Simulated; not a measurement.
# O6Tm2H6, a composed functional: a self-consistent calculation at fixed positions

Program: an electronic-structure code (development build), plane waves with its own PAW datasets. The cell is a known structure type with other elements put in, then strained and with its atoms displaced. It was generated, and needn't be a real material.

## Input

Lengths are in Å, energies in eV and positions fractional. Keys for the starting density, mixing and convergence are left out.

```yaml
crystal:
  lattice:
    - [6.257795, 0.11247, 0.167798]
    - [-3.031495, 5.281837, -0.043135]
    - [0.095146, 0.02669, 3.569115]
  atoms:
    - { symbol: O, position: [0.378663, 0.293171, 0.245931] }
    - { symbol: O, position: [0.074288, 0.379766, 0.748001] }
    - { symbol: O, position: [0.695601, 0.090206, 0.253215] }
    - { symbol: O, position: [0.592998, 0.683115, 0.758096] }
    - { symbol: O, position: [0.930076, 0.596469, 0.255819] }
    - { symbol: O, position: [0.316015, 0.911858, 0.767495] }
    - { symbol: Tm, position: [0.352607, 0.671887, 0.260355] }
    - { symbol: Tm, position: [0.656121, 0.327111, 0.766315] }
    - { symbol: H, position: [0.284162, 0.124043, 0.245] }
    - { symbol: H, position: [0.117549, 0.286179, 0.734118] }
    - { symbol: H, position: [0.877768, 0.16084, 0.233838] }
    - { symbol: H, position: [0.730476, 0.874326, 0.753609] }
    - { symbol: H, position: [0.869565, 0.712419, 0.258576] }
    - { symbol: H, position: [0.141748, 0.865701, 0.740213] }
kpoints:
  mp_grid: { grid: [4, 4, 5], shift: [0.0, 0.5, 0.0] }
magnetization:
  spin_polarized: false
scf:
  occupations: { method: fermi_dirac }
  lower_state_search: standard
hamiltonian:
  pseudopotentials: { kind: paw }
  xc: { exchange: r2scan, correlation: pbe }
basis:
  ecutwfc: 500
```

## Result

- Free energy: -29355.2430 eV per cell, -2096.8031 eV per atom (its zero depends on the PAW datasets)
- Energy extrapolated to zero smearing: -29354.8863 eV per cell
- Valence electrons: 88
- k-points at the start of the run: 40
- Spin: not polarised

Electrons near each atom are the smooth valence density's integral over a sphere (radii in Å: O 0.95, Tm 1.40, H 0.66). The spheres may overlap, only waves up to 11 Å⁻¹ are summed, and the values aren't ionic charges.

| Atom | Electrons |
|---|---|
| O 1 | 5.97 |
| O 2 | 6.12 |
| O 3 | 5.87 |
| O 4 | 5.84 |
| O 5 | 5.89 |
| O 6 | 5.88 |
| Tm 7 | 20.72 |
| Tm 8 | 20.70 |
| H 9 | 1.24 |
| H 10 | 1.90 |
| H 11 | 0.96 |
| H 12 | 0.84 |
| H 13 | 1.12 |
| H 14 | 0.99 |

Long-wave Fourier components of the smooth valence density, as its integral over the cell times exp(-iG·r), in electrons:

| h k l | d, Å | Re | Im |
|---|---|---|---|
| 1 0 0 | 5.478 | -23.9 | -0.19 |
| 0 1 0 | 5.335 | -19.9 | -1.20 |
| 1 -1 0 | 5.310 | -20.6 | 1.37 |
| 0 0 1 | 3.565 | 1.18 | -0.06 |
| 1 1 0 | 3.139 | 20.5 | -2.05 |
| 2 -1 0 | 3.124 | 19.3 | -2.40 |
| 1 0 1 | 3.064 | -19.3 | 1.64 |
| 1 -2 0 | 3.045 | 21.0 | -0.77 |
| 1 -1 1 | 3.014 | 19.1 | -2.81 |
| 0 1 1 | 2.983 | 19.5 | -2.07 |
| 0 1 -1 | 2.946 | -19.0 | -1.89 |
| 1 0 -1 | 2.917 | 16.8 | 1.64 |
| 1 -1 -1 | 2.909 | -19.3 | -2.08 |
| 2 0 0 | 2.739 | -9.90 | 1.23 |

This state isn't known to be the ground state.
